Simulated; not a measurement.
# Sb2As2Na4, a composed functional: a self-consistent calculation at fixed positions

Program: an electronic-structure code (development build), plane waves with its own PAW datasets. The cell is a known structure type with other elements put in, at an estimated volume. It was generated, and needn't be a real material.

## Input

Lengths are in Å, energies in eV and positions fractional. Keys for the starting density, mixing and convergence are left out.

```yaml
crystal:
  lattice:
    - [4.690166, 3.82229, 0.0]
    - [4.690166, -3.82229, 0.0]
    - [0.0, 0.0, -5.904787]
  atoms:
    - { symbol: Sb, position: [0.2076, 0.7924, 0.75] }
    - { symbol: Sb, position: [0.7924, 0.2076, 0.25] }
    - { symbol: As, position: [0.5, 0.5, 0.0] }
    - { symbol: As, position: [0.5, 0.5, 0.5] }
    - { symbol: Na, position: [0.6614, 0.9836, 0.75] }
    - { symbol: Na, position: [0.3386, 0.0164, 0.25] }
    - { symbol: Na, position: [0.9836, 0.6614, 0.25] }
    - { symbol: Na, position: [0.0164, 0.3386, 0.75] }
kpoints:
  mp_grid: { grid: [3, 3, 3], shift: [0.5, 0.5, 0.5] }
magnetization:
  spin_polarized: false
scf:
  occupations: { method: fermi_dirac }
  lower_state_search: "off"
hamiltonian:
  pseudopotentials: { kind: paw }
  xc:
    exchange: { pbe: { weight: 1.0, kappa: 0.529, mu: 0.2209 } }
    correlation: pbe
basis:
  ecutwfc: 420
```

## Result

- Free energy: -28594.9588 eV per cell, -3574.3699 eV per atom (its zero depends on the PAW datasets)
- Energy extrapolated to zero smearing: -28594.8930 eV per cell
- Valence electrons: 96
- k-points at the start of the run: 8
- Spin: not polarised

Electrons near each atom are the smooth valence density's integral over a sphere (radii in Å: Sb 1.40, As 1.40, Na 1.40). The spheres may overlap, only waves up to 11 Å⁻¹ are summed, and the values aren't ionic charges.

| Atom | Electrons |
|---|---|
| Sb 1 | 13.13 |
| Sb 2 | 13.13 |
| As 3 | 13.94 |
| As 4 | 13.94 |
| Na 5 | 8.23 |
| Na 6 | 8.23 |
| Na 7 | 8.23 |
| Na 8 | 8.23 |

Long-wave Fourier components of the smooth valence density, as its integral over the cell times exp(-iG·r), in electrons:

| h k l | d, Å | Re | Im |
|---|---|---|---|
| 0 1 0 | 5.926 | -12.4 | 0.00 |
| 1 0 0 | 5.926 | -12.4 | 0.00 |
| 1 1 0 | 4.690 | 29.7 | 0.00 |
| 0 1 1 | 4.183 | -10.3 | 0.00 |
| 0 1 -1 | 4.183 | 10.3 | 0.00 |
| 1 0 1 | 4.183 | 10.3 | 0.00 |
| 1 0 -1 | 4.183 | -10.3 | 0.00 |
| 1 -1 0 | 3.822 | -7.70 | 0.00 |
| 1 -1 1 | 3.209 | -14.7 | 0.00 |
| 1 -1 -1 | 3.209 | 14.7 | 0.00 |
| 0 2 0 | 2.963 | 11.9 | 0.00 |
| 2 0 0 | 2.963 | 11.9 | 0.00 |
| 0 0 2 | 2.952 | -23.9 | 0.00 |
| 1 2 0 | 2.894 | -28.5 | 0.00 |

This state isn't known to be the ground state.
